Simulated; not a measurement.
# Mn4Ag4, r2SCAN: a self-consistent calculation at fixed positions

Program: an electronic-structure code (development build), plane waves with its own PAW datasets. The cell is disordered. It was generated, and needn't be a real material.

## Input

Lengths are in Å, energies in eV and positions fractional. Keys for the starting density, mixing and convergence are left out.

```yaml
crystal:
  lattice:
    - [4.324554, 0.310568, -0.409099]
    - [0.62793, 5.889208, -0.377392]
    - [-0.598623, -0.214687, 5.206328]
  atoms:
    - { symbol: Mn, position: [0.992071, 0.255297, 0.696071] }
    - { symbol: Mn, position: [0.422784, 0.38518, 0.545977] }
    - { symbol: Mn, position: [0.622756, 0.754556, 0.571345] }
    - { symbol: Mn, position: [0.148259, 0.847316, 0.793354] }
    - { symbol: Ag, position: [0.399045, 0.569599, 0.125172] }
    - { symbol: Ag, position: [0.573104, 0.102721, 0.903053] }
    - { symbol: Ag, position: [0.962062, 0.353702, 0.175445] }
    - { symbol: Ag, position: [0.086839, 0.941771, 0.320116] }
kpoints:
  mp_grid: { grid: [4, 3, 4], shift: [0.0, 0.0, 0.0] }
magnetization:
  spin_polarized: false
scf:
  occupations: { method: gaussian, width: 0.0115 }
  lower_state_search: "off"
hamiltonian:
  pseudopotentials: { kind: paw }
  xc: r2scan
basis:
  ecutwfc: 500
```

## Result

- Free energy: -46020.3444 eV per cell, -5752.5430 eV per atom (its zero depends on the PAW datasets)
- Energy extrapolated to zero smearing: -46020.3441 eV per cell
- Valence electrons: 136
- k-points at the start of the run: 26
- Spin: not polarised

Electrons near each atom are the smooth valence density's integral over a sphere (radii in Å: Mn 1.40, Ag 1.40). The spheres may overlap, only waves up to 11 Å⁻¹ are summed, and the values aren't ionic charges.

| Atom | Electrons |
|---|---|
| Mn 1 | 14.61 |
| Mn 2 | 14.54 |
| Mn 3 | 14.46 |
| Mn 4 | 14.59 |
| Ag 5 | 18.40 |
| Ag 6 | 18.39 |
| Ag 7 | 18.42 |
| Ag 8 | 18.30 |

Long-wave Fourier components of the smooth valence density, as its integral over the cell times exp(-iG·r), in electrons:

| h k l | d, Å | Re | Im |
|---|---|---|---|
| 0 1 0 | 5.817 | 1.28 | -8.24 |
| 0 0 1 | 5.112 | 0.20 | 2.76 |
| 1 0 0 | 4.202 | 1.86 | -13.0 |
| 0 1 -1 | 4.004 | -2.20 | -22.8 |
| 1 1 0 | 3.703 | 23.7 | -8.70 |
| 0 1 1 | 3.695 | 3.24 | 8.31 |
| 1 0 -1 | 3.605 | 4.57 | 10.7 |
| 1 1 -1 | 3.375 | 10.3 | 19.8 |
| 1 -1 0 | 3.171 | 4.69 | 12.9 |
| 1 0 1 | 2.977 | -7.79 | -10.8 |
| 0 2 0 | 2.908 | -5.22 | 19.7 |
| 1 -1 -1 | 2.826 | -33.1 | 10.1 |
| 1 1 1 | 2.726 | -4.45 | -2.90 |
| 0 2 -1 | 2.620 | 7.79 | 3.37 |

This state isn't known to be the ground state.
